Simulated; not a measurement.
# Sc, r2SCAN: a self-consistent calculation at fixed positions

Program: an electronic-structure code (development build), plane waves with its own PAW datasets. The cell is a known structure type with other elements put in, at an estimated volume. It was generated, and needn't be a real material.

## Input

Lengths are in Å, energies in eV and positions fractional. Keys for the starting density, mixing and convergence are left out.

```yaml
crystal:
  lattice:
    - [-1.729728, 1.729728, 1.729728]
    - [1.729728, -1.729728, 1.729728]
    - [1.729728, 1.729728, -1.729728]
  atoms:
    - { symbol: Sc, position: [0.0, 0.0, 0.0] }
kpoints:
  mp_grid: { grid: [7, 7, 7], shift: [0.5, 0.5, 0.5] }
magnetization:
  spin_polarized: false
scf:
  occupations: { method: fermi_dirac }
  lower_state_search: "off"
hamiltonian:
  pseudopotentials: { kind: paw }
  xc: r2scan
basis:
  ecutwfc: 500
```

## Result

- Free energy: -2140.3532 eV per cell, -2140.3532 eV per atom (its zero depends on the PAW datasets)
- Energy extrapolated to zero smearing: -2140.3198 eV per cell
- Valence electrons: 11
- k-points at the start of the run: 20
- Spin: not polarised

Electrons near each atom are the smooth valence density's integral over a sphere (radii in Å: Sc 1.40). The spheres may overlap, only waves up to 11 Å⁻¹ are summed, and the values aren't ionic charges.

| Atom | Electrons |
|---|---|
| Sc 1 | 9.65 |

Long-wave Fourier components of the smooth valence density, as its integral over the cell times exp(-iG·r), in electrons:

| h k l | d, Å | Re | Im |
|---|---|---|---|
| 1 0 -1 | 2.446 | 5.16 | 0.00 |
| 1 -1 0 | 2.446 | 5.16 | 0.00 |
| 0 0 1 | 2.446 | 5.16 | 0.00 |
| 0 1 0 | 2.446 | 5.16 | 0.00 |
| 0 1 -1 | 2.446 | 5.16 | 0.00 |
| 1 0 0 | 2.446 | 5.16 | 0.00 |
| 1 -1 -1 | 1.730 | 3.36 | 0.00 |
| 1 1 -1 | 1.730 | 3.36 | 0.00 |
| 1 -1 1 | 1.730 | 3.36 | 0.00 |
| 0 1 1 | 1.412 | 2.03 | 0.00 |
| 0 1 -2 | 1.412 | 2.03 | 0.00 |
| 0 2 -1 | 1.412 | 2.03 | 0.00 |
| 1 0 1 | 1.412 | 2.03 | 0.00 |
| 1 0 -2 | 1.412 | 2.03 | 0.00 |

This state isn't known to be the ground state.
